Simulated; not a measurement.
# Se8Zn2Sr2, r2SCAN: a self-consistent calculation at fixed positions

Program: an electronic-structure code (development build), plane waves with its own PAW datasets. The cell is a known structure type with other elements put in, then strained and with its atoms displaced. It was generated, and needn't be a real material.

## Input

Lengths are in Å, energies in eV and positions fractional. Keys for the starting density, mixing and convergence are left out.

```yaml
crystal:
  lattice:
    - [-0.01768, 6.680149, 0.083244]
    - [6.435527, -0.01768, 0.003233]
    - [3.205464, 3.242177, -6.963735]
  atoms:
    - { symbol: Se, position: [0.239503, 0.294687, 0.850551] }
    - { symbol: Se, position: [0.059899, 0.201088, 0.335186] }
    - { symbol: Se, position: [0.935178, 0.8533, 0.855797] }
    - { symbol: Se, position: [0.563715, 0.460743, 0.322099] }
    - { symbol: Se, position: [0.520629, 0.899326, 0.652895] }
    - { symbol: Se, position: [0.661544, 0.052115, 0.156778] }
    - { symbol: Se, position: [0.861351, 0.343927, 0.660544] }
    - { symbol: Se, position: [0.162557, 0.791407, 0.17943] }
    - { symbol: Zn, position: [0.007136, 0.002943, 0.984289] }
    - { symbol: Zn, position: [0.755073, 0.266293, 0.488367] }
    - { symbol: Sr, position: [0.509318, 0.496906, 0.969611] }
    - { symbol: Sr, position: [0.244556, 0.760731, 0.492894] }
kpoints:
  mp_grid: { grid: [3, 3, 3], shift: [0.0, 0.5, 0.0] }
magnetization:
  spin_polarized: false
scf:
  occupations: { method: methfessel_paxton, width: 0.1903 }
  lower_state_search: "off"
hamiltonian:
  pseudopotentials: { kind: paw }
  xc: r2scan
basis:
  ecutwfc: 500
```

## Result

- Free energy: -57587.6612 eV per cell, -4798.9718 eV per atom (its zero depends on the PAW datasets)
- Energy extrapolated to zero smearing: -57587.6646 eV per cell
- Valence electrons: 172
- k-points at the start of the run: 14
- Spin: not polarised

Electrons near each atom are the smooth valence density's integral over a sphere (radii in Å: Se 1.40, Zn 1.40, Sr 1.40). The spheres may overlap, only waves up to 11 Å⁻¹ are summed, and the values aren't ionic charges.

| Atom | Electrons |
|---|---|
| Se 1 | 15.22 |
| Se 2 | 15.07 |
| Se 3 | 15.45 |
| Se 4 | 14.94 |
| Se 5 | 15.00 |
| Se 6 | 14.93 |
| Se 7 | 15.19 |
| Se 8 | 14.97 |
| Zn 9 | 12.98 |
| Zn 10 | 12.37 |
| Sr 11 | 8.07 |
| Sr 12 | 8.09 |

Long-wave Fourier components of the smooth valence density, as its integral over the cell times exp(-iG·r), in electrons:

| h k l | d, Å | Re | Im |
|---|---|---|---|
| 0 0 1 | 7.005 | 1.82 | -1.99 |
| 1 0 0 | 6.088 | 12.6 | 7.32 |
| 1 0 1 | 5.971 | 8.70 | -6.41 |
| 0 1 0 | 5.851 | 18.3 | -16.9 |
| 0 1 1 | 5.846 | 15.8 | 14.9 |
| 1 -1 0 | 4.647 | 0.84 | 7.63 |
| 1 1 1 | 4.622 | 2.07 | 3.99 |
| 1 -1 -1 | 3.902 | 45.6 | -10.8 |
| 1 1 0 | 3.890 | 34.6 | -4.21 |
| 1 0 -1 | 3.873 | 14.8 | -18.4 |
| 1 -1 1 | 3.843 | 31.6 | -4.26 |
| 1 1 2 | 3.826 | 17.3 | 8.09 |
| 1 0 2 | 3.783 | 20.0 | 21.1 |
| 0 1 -1 | 3.782 | 16.9 | 13.3 |

This state isn't known to be the ground state.
